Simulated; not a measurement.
# In2Fe2O6, LDA +U: a self-consistent calculation at fixed positions

Program: an electronic-structure code (development build), plane waves with its own PAW datasets. The cell is strained, with displaced atoms. It was generated, and needn't be a real material.

## Input

Lengths are in Å, energies in eV and positions fractional. Keys for the starting density, mixing and convergence are left out.

```yaml
crystal:
  lattice:
    - [3.412292, 0.007763, -0.005573]
    - [-1.699423, 2.906033, 0.009676]
    - [-0.020395, 0.029112, 12.225823]
  atoms:
    - { symbol: In, position: [0.000567, 0.001364, 0.99808] }
    - { symbol: In, position: [0.997739, 0.002269, 0.496895] }
    - { symbol: Fe, position: [0.660919, 0.333827, 0.246988], spin: 4.0 }
    - { symbol: Fe, position: [0.328684, 0.65976, 0.749538], spin: -4.0 }
    - { symbol: O, position: [0.65469, 0.320565, 0.084945] }
    - { symbol: O, position: [0.334849, 0.665732, 0.58469] }
    - { symbol: O, position: [0.661457, 0.327911, 0.413928] }
    - { symbol: O, position: [0.321086, 0.652855, 0.9145] }
    - { symbol: O, position: [0.995608, 0.000488, 0.250889] }
    - { symbol: O, position: [0.018112, 0.997057, 0.751007] }
kpoints:
  mp_grid: { grid: [6, 6, 2], shift: [0.5, 0.0, 0.5] }
magnetization:
  spin_polarized: true
scf:
  occupations: { method: fermi_dirac }
hamiltonian:
  pseudopotentials: { kind: paw }
  xc: lda
  hubbard:
    projectors: all-electron-ortho-atomic
    sites: [{ species: Fe, l: d, u_eff: 6.11 }]
    double_counting: amf
total_charge: 1
basis:
  ecutwfc: 420
```

## Result

- Free energy: -23097.7584 eV per cell, -2309.7758 eV per atom (its zero depends on the PAW datasets)
- Energy extrapolated to zero smearing: -23097.6654 eV per cell
- Valence electrons: 93
- k-points at the start of the run: 36
- Spin: collinear
- Total spin moment of the cell: about -0.2 μB

Electrons near each atom are the smooth valence density's integral over a sphere (radii in Å: In 1.40, Fe 1.40, O 0.95). The spheres may overlap, only waves up to 11 Å⁻¹ are summed, and the values aren't ionic charges. The spin moments are the program's own, from other spheres that don't overlap.

| Atom | Electrons | Spin moment, μB |
|---|---|---|
| In 1 | 11.50 | 0.00 |
| In 2 | 11.49 | 0.00 |
| Fe 3 | 15.80 | 0.66 |
| Fe 4 | 15.82 | -0.65 |
| O 5 | 5.58 | 0.00 |
| O 6 | 5.56 | -0.05 |
| O 7 | 5.57 | -0.02 |
| O 8 | 5.58 | -0.03 |
| O 9 | 5.59 | 0.02 |
| O 10 | 5.60 | -0.08 |

Long-wave Fourier components of the smooth valence density, as its integral over the cell times exp(-iG·r), in electrons:

| h k l | d, Å | Re | Im |
|---|---|---|---|
| 0 0 1 | 12.226 | 0.26 | -0.11 |
| 0 0 2 | 6.113 | -7.08 | 0.27 |
| 0 0 3 | 4.075 | -0.58 | -0.22 |
| 0 0 4 | 3.056 | 36.7 | 1.59 |
| 1 0 0 | 2.950 | 3.59 | -1.05 |
| 1 -1 0 | 2.938 | 4.24 | -0.27 |
| 0 1 0 | 2.910 | 3.36 | -0.77 |
| 1 0 -1 | 2.868 | -27.0 | -1.02 |
| 1 0 1 | 2.867 | 27.1 | 0.73 |
| 1 -1 -1 | 2.860 | 26.1 | -0.15 |
| 1 -1 1 | 2.853 | -26.2 | -0.67 |
| 0 1 1 | 2.834 | -26.4 | -1.23 |
| 0 1 -1 | 2.828 | 26.0 | 0.40 |
| 1 0 -2 | 2.657 | 11.4 | -0.57 |

This state isn't known to be the ground state.
